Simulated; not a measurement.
# Ag2Fe2S4, PBE: a self-consistent calculation at fixed positions

Program: an electronic-structure code (development build), plane waves with its own PAW datasets. The cell is a known structure type with other elements put in, at an estimated volume. It was generated, and needn't be a real material.

## Input

Lengths are in Å, energies in eV and positions fractional. Keys for the starting density, mixing and convergence are left out.

```yaml
crystal:
  lattice:
    - [0.0, 5.549784, 0.0]
    - [5.549784, 0.0, 0.0]
    - [2.774892, 2.774892, -5.468198]
  atoms:
    - { symbol: Ag, position: [0.0, 0.0, 0.0] }
    - { symbol: Ag, position: [0.75, 0.25, 0.5] }
    - { symbol: Fe, position: [0.5, 0.5, 0.0] }
    - { symbol: Fe, position: [0.25, 0.75, 0.5] }
    - { symbol: S, position: [0.375, 0.3824, 0.75] }
    - { symbol: S, position: [0.6176, 0.125, 0.25] }
    - { symbol: S, position: [0.875, 0.8676, 0.75] }
    - { symbol: S, position: [0.1324, 0.625, 0.25] }
kpoints:
  mp_grid: { grid: [4, 4, 4], shift: [0.0, 0.0, 0.0] }
magnetization:
  spin_polarized: false
scf:
  occupations: { method: gaussian, width: 0.2784 }
  lower_state_search: "off"
hamiltonian:
  pseudopotentials: { kind: paw }
  xc: pbe
basis:
  ecutwfc: 420
```

## Result

- Free energy: -27749.6004 eV per cell, -3468.7001 eV per atom (its zero depends on the PAW datasets)
- Energy extrapolated to zero smearing: -27749.4051 eV per cell
- Valence electrons: 94
- k-points at the start of the run: 13
- Spin: not polarised

Electrons near each atom are the smooth valence density's integral over a sphere (radii in Å: Ag 1.40, Fe 1.40, S 1.32). The spheres may overlap, only waves up to 11 Å⁻¹ are summed, and the values aren't ionic charges.

| Atom | Electrons |
|---|---|
| Ag 1 | 18.22 |
| Ag 2 | 18.22 |
| Fe 3 | 15.44 |
| Fe 4 | 15.44 |
| S 5 | 5.37 |
| S 6 | 5.37 |
| S 7 | 5.37 |
| S 8 | 5.37 |

Long-wave Fourier components of the smooth valence density, as its integral over the cell times exp(-iG·r), in electrons:

| h k l | d, Å | Re | Im |
|---|---|---|---|
| 0 1 0 | 4.949 | 1.92 | -1.92 |
| 0 1 1 | 4.949 | 1.92 | 1.92 |
| 1 0 0 | 4.949 | 1.92 | 1.92 |
| 1 0 1 | 4.949 | 1.92 | -1.92 |
| 1 1 0 | 3.188 | 49.7 | 11.4 |
| 1 1 2 | 3.188 | 49.7 | -11.4 |
| 1 -1 1 | 3.188 | 49.7 | 11.4 |
| 1 -1 -1 | 3.188 | 49.7 | -11.4 |
| 0 1 2 | 3.047 | 1.47 | -1.47 |
| 0 1 -1 | 3.047 | 1.47 | 1.47 |
| 1 0 2 | 3.047 | 1.47 | 1.47 |
| 1 0 -1 | 3.047 | 1.47 | -1.47 |
| 0 2 1 | 2.775 | 36.6 | 0.00 |
| 2 0 1 | 2.775 | 36.6 | 0.00 |

This state isn't known to be the ground state.
